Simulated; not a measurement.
# F6TiRb2K, r2SCAN: a self-consistent calculation at fixed positions

Program: an electronic-structure code (development build), plane waves with its own PAW datasets. The cell is strained, with displaced atoms. It was generated, and needn't be a real material.

## Input

Lengths are in Å, energies in eV and positions fractional. Keys for the starting density, mixing and convergence are left out.

```yaml
crystal:
  lattice:
    - [0.051811, 4.410206, 4.421136]
    - [4.59433, -0.057917, 4.530863]
    - [4.504618, 4.430222, 0.031794]
  atoms:
    - { symbol: F, position: [0.788314, 0.252174, 0.191458] }
    - { symbol: F, position: [0.228672, 0.774555, 0.201881] }
    - { symbol: F, position: [0.259975, 0.766455, 0.756119] }
    - { symbol: F, position: [0.761681, 0.232143, 0.773306] }
    - { symbol: F, position: [0.214492, 0.23049, 0.747613] }
    - { symbol: F, position: [0.775169, 0.790414, 0.215071] }
    - { symbol: Ti, position: [0.025216, 0.001084, 0.010052] }
    - { symbol: Rb, position: [0.218498, 0.247603, 0.278757] }
    - { symbol: Rb, position: [0.74443, 0.750088, 0.710321] }
    - { symbol: K, position: [0.536006, 0.482293, 0.510304] }
kpoints:
  mp_grid: { grid: [4, 4, 4], shift: [0.0, 0.0, 0.0] }
magnetization:
  spin_polarized: false
scf:
  occupations: { method: tetrahedron }
  lower_state_search: "off"
hamiltonian:
  pseudopotentials: { kind: paw }
  xc: r2scan
basis:
  ecutwfc: 500
```

## Result

- Free energy: -15475.5156 eV per cell, -1547.5516 eV per atom (its zero depends on the PAW datasets)
- Valence electrons: 81
- k-points at the start of the run: 36
- Spin: not polarised

Electrons near each atom are the smooth valence density's integral over a sphere (radii in Å: F 0.96, Ti 1.40, Rb 1.40, K 1.40). The spheres may overlap, only waves up to 11 Å⁻¹ are summed, and the values aren't ionic charges.

| Atom | Electrons |
|---|---|
| F 1 | 6.74 |
| F 2 | 6.79 |
| F 3 | 6.72 |
| F 4 | 6.74 |
| F 5 | 6.76 |
| F 6 | 6.73 |
| Ti 7 | 11.67 |
| Rb 8 | 7.44 |
| Rb 9 | 7.45 |
| K 10 | 8.02 |

Long-wave Fourier components of the smooth valence density, as the integral over the cell of the density times exp(-iG·r), in electrons:

| h k l | d, Å | Re | Im |
|---|---|---|---|
| 0 1 0 | 5.269 | 7.45 | -1.11 |
| 1 1 1 | 5.178 | 12.2 | -0.01 |
| 0 0 1 | 5.131 | 6.55 | 0.69 |
| 1 0 0 | 5.099 | 8.57 | 0.26 |
| 0 1 1 | 4.522 | 17.0 | -0.76 |
| 1 1 0 | 4.458 | 17.0 | -5.89 |
| 1 0 1 | 4.449 | 16.8 | -4.89 |
| 1 2 1 | 3.226 | 11.6 | 1.13 |
| 1 -1 0 | 3.184 | 10.4 | -0.31 |
| 0 1 -1 | 3.176 | 11.1 | 1.66 |
| 1 1 2 | 3.159 | 10.7 | -2.54 |
| 1 0 -1 | 3.126 | 11.0 | 2.92 |
| 2 1 1 | 3.122 | 10.4 | -7.16 |
| 0 2 1 | 2.754 | 3.80 | -1.40 |

This state isn't known to be the ground state.
